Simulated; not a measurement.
# B5Rh3Ca2, PBE: a self-consistent calculation at fixed positions

Program: an electronic-structure code (development build), plane waves with its own PAW datasets. The cell is a known structure type with other elements put in, then strained and with its atoms displaced. It was generated, and needn't be a real material.

## Input

Lengths are in Å, energies in eV and positions fractional. Keys for the starting density, mixing and convergence are left out.

```yaml
crystal:
  lattice:
    - [-0.000674, 4.078758, 0.00077]
    - [0.569598, -2.03849, 5.207461]
    - [6.669296, -2.040482, -0.003539]
  atoms:
    - { symbol: B, position: [0.385629, 0.994472, 0.289329] }
    - { symbol: B, position: [0.106464, 0.007491, 0.703069] }
    - { symbol: B, position: [0.474832, 0.990255, 0.889982] }
    - { symbol: B, position: [0.588633, 0.005477, 0.09852] }
    - { symbol: B, position: [0.692288, 0.499642, 0.504399] }
    - { symbol: Rh, position: [0.878489, 0.869931, 0.399698] }
    - { symbol: Rh, position: [0.608822, 0.139434, 0.603089] }
    - { symbol: Rh, position: [0.018079, 0.009382, 0.995442] }
    - { symbol: Ca, position: [0.061888, 0.443215, 0.2429] }
    - { symbol: Ca, position: [0.376292, 0.554704, 0.763618] }
kpoints:
  mp_grid: { grid: [5, 4, 3], shift: [0.5, 0.5, 0.5] }
magnetization:
  spin_polarized: false
scf:
  occupations: { method: fermi_dirac }
  lower_state_search: "off"
hamiltonian:
  pseudopotentials: { kind: paw }
  xc: pbe
basis:
  ecutwfc: 420
```

## Result

- Free energy: -23624.6146 eV per cell, -2362.4615 eV per atom (its zero depends on the PAW datasets)
- Energy extrapolated to zero smearing: -23624.5602 eV per cell
- Valence electrons: 86
- k-points at the start of the run: 30
- Spin: not polarised

Electrons near each atom are the smooth valence density's integral over a sphere (radii in Å: B 1.15, Rh 1.40, Ca 1.40). The spheres may overlap, only waves up to 11 Å⁻¹ are summed, and the values aren't ionic charges.

| Atom | Electrons |
|---|---|
| B 1 | 2.94 |
| B 2 | 3.03 |
| B 3 | 3.72 |
| B 4 | 3.65 |
| B 5 | 3.00 |
| Rh 6 | 16.60 |
| Rh 7 | 16.67 |
| Rh 8 | 16.74 |
| Ca 9 | 8.49 |
| Ca 10 | 8.50 |

Long-wave Fourier components of the smooth valence density, as its integral over the cell times exp(-iG·r), in electrons:

| h k l | d, Å | Re | Im |
|---|---|---|---|
| 0 0 1 | 6.630 | -8.12 | 0.82 |
| 0 1 0 | 5.208 | 25.8 | -1.49 |
| 0 1 1 | 4.329 | 9.88 | -0.16 |
| 0 1 -1 | 3.896 | -4.35 | -0.49 |
| 1 0 0 | 3.690 | 9.15 | 8.00 |
| 1 -1 -1 | 3.690 | 8.50 | 9.50 |
| 1 0 -1 | 3.614 | 7.32 | 3.44 |
| 1 -1 0 | 3.613 | 7.82 | 3.49 |
| 0 0 2 | 3.315 | 5.87 | 0.90 |
| 0 1 2 | 2.945 | 6.30 | 0.19 |
| 1 -1 -2 | 2.939 | 13.6 | -29.5 |
| 1 0 1 | 2.938 | 11.7 | -29.5 |
| 1 0 -2 | 2.827 | 7.06 | -1.67 |
| 1 -1 1 | 2.825 | 7.59 | 0.32 |

This state isn't known to be the ground state.
